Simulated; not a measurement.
# Tb2Pt10, r2SCAN: a self-consistent calculation at fixed positions

Program: an electronic-structure code (development build), plane waves with its own PAW datasets. The cell is a known structure type with other elements put in, at an estimated volume. It was generated, and needn't be a real material.

## Input

Lengths are in Å, energies in eV and positions fractional. Keys for the starting density, mixing and convergence are left out.

```yaml
crystal:
  lattice:
    - [0.0, 9.31824397, 0.0]
    - [-2.68994713, 4.65912198, 4.37103843]
    - [2.68994713, 4.65912198, 4.37103843]
  atoms:
    - { symbol: Tb, position: [0.0, 0.0, 0.0], spin: 6.0 }
    - { symbol: Tb, position: [0.5, 0.5, 0.5], spin: 6.0 }
    - { symbol: Pt, position: [0.33335, 5.0e-05, 0.99995] }
    - { symbol: Pt, position: [0.83335, 0.50005, 0.49995] }
    - { symbol: Pt, position: [0.16665, 0.50005, 0.49995] }
    - { symbol: Pt, position: [0.66665, 5.0e-05, 0.99995] }
    - { symbol: Pt, position: [0.25, 0.25, 0.25] }
    - { symbol: Pt, position: [0.75, 0.75, 0.75] }
    - { symbol: Pt, position: [0.0, 0.0, 0.5] }
    - { symbol: Pt, position: [0.5, 0.5, 0.0] }
    - { symbol: Pt, position: [0.0, 0.5, 0.0] }
    - { symbol: Pt, position: [0.5, 0.0, 0.5] }
kpoints:
  mp_grid: { grid: [3, 4, 4], shift: [0.0, 0.5, 0.5] }
magnetization:
  spin_polarized: true
scf:
  occupations: { method: fermi_dirac }
hamiltonian:
  pseudopotentials: { kind: paw }
  xc: r2scan
basis:
  ecutwfc: 500
```

## Result

- Free energy: -145290.6807 eV per cell, -12107.5567 eV per atom (its zero depends on the PAW datasets)
- Energy extrapolated to zero smearing: -145290.5244 eV per cell
- Valence electrons: 218
- k-points at the start of the run: 24 (the crystal's symmetry wasn't imposed)
- Spin: collinear

Electrons near each atom are the smooth valence density's integral over a sphere (radii in Å: Tb 1.40, Pt 1.40). The spheres may overlap, only waves up to 11 Å⁻¹ are summed, and the values aren't ionic charges. The spin moments are the program's own, from other spheres that don't overlap.

| Atom | Electrons | Spin moment, μB |
|---|---|---|
| Tb 1 | 16.55 | 5.94 |
| Tb 2 | 16.55 | 5.94 |
| Pt 3 | 17.15 | -0.01 |
| Pt 4 | 17.15 | -0.01 |
| Pt 5 | 17.15 | -0.01 |
| Pt 6 | 17.15 | -0.01 |
| Pt 7 | 17.16 | 0.00 |
| Pt 8 | 17.16 | 0.00 |
| Pt 9 | 17.16 | 0.00 |
| Pt 10 | 17.16 | 0.00 |
| Pt 11 | 17.16 | 0.00 |
| Pt 12 | 17.16 | 0.00 |

Long-wave Fourier components of the smooth valence density, as its integral over the cell times exp(-iG·r), in electrons:

| h k l | d, Å | Re | Im |
|---|---|---|---|
| 1 1 0 | 4.659 | -28.2 | 0.01 |
| 1 0 1 | 4.659 | -28.2 | -0.01 |
| 2 1 1 | 4.659 | -28.2 | 0.00 |
| 0 1 1 | 4.371 | 0.97 | 0.00 |
| 1 0 -1 | 3.188 | 23.9 | 0.01 |
| 1 -1 0 | 3.188 | 23.9 | -0.01 |
| 1 1 2 | 3.188 | 23.9 | -0.01 |
| 1 2 1 | 3.188 | 23.9 | 0.01 |
| 2 0 0 | 3.188 | 23.9 | 0.00 |
| 2 2 2 | 3.188 | 23.9 | 0.00 |
| 0 1 -1 | 2.690 | 39.9 | -0.02 |
| 3 1 2 | 2.690 | 39.9 | 0.01 |
| 3 2 1 | 2.690 | 39.9 | -0.01 |
| 2 2 0 | 2.330 | 50.4 | 0.01 |

This state isn't known to be the ground state. An open f shell has many self-consistent states, and a run often ends in a higher one.
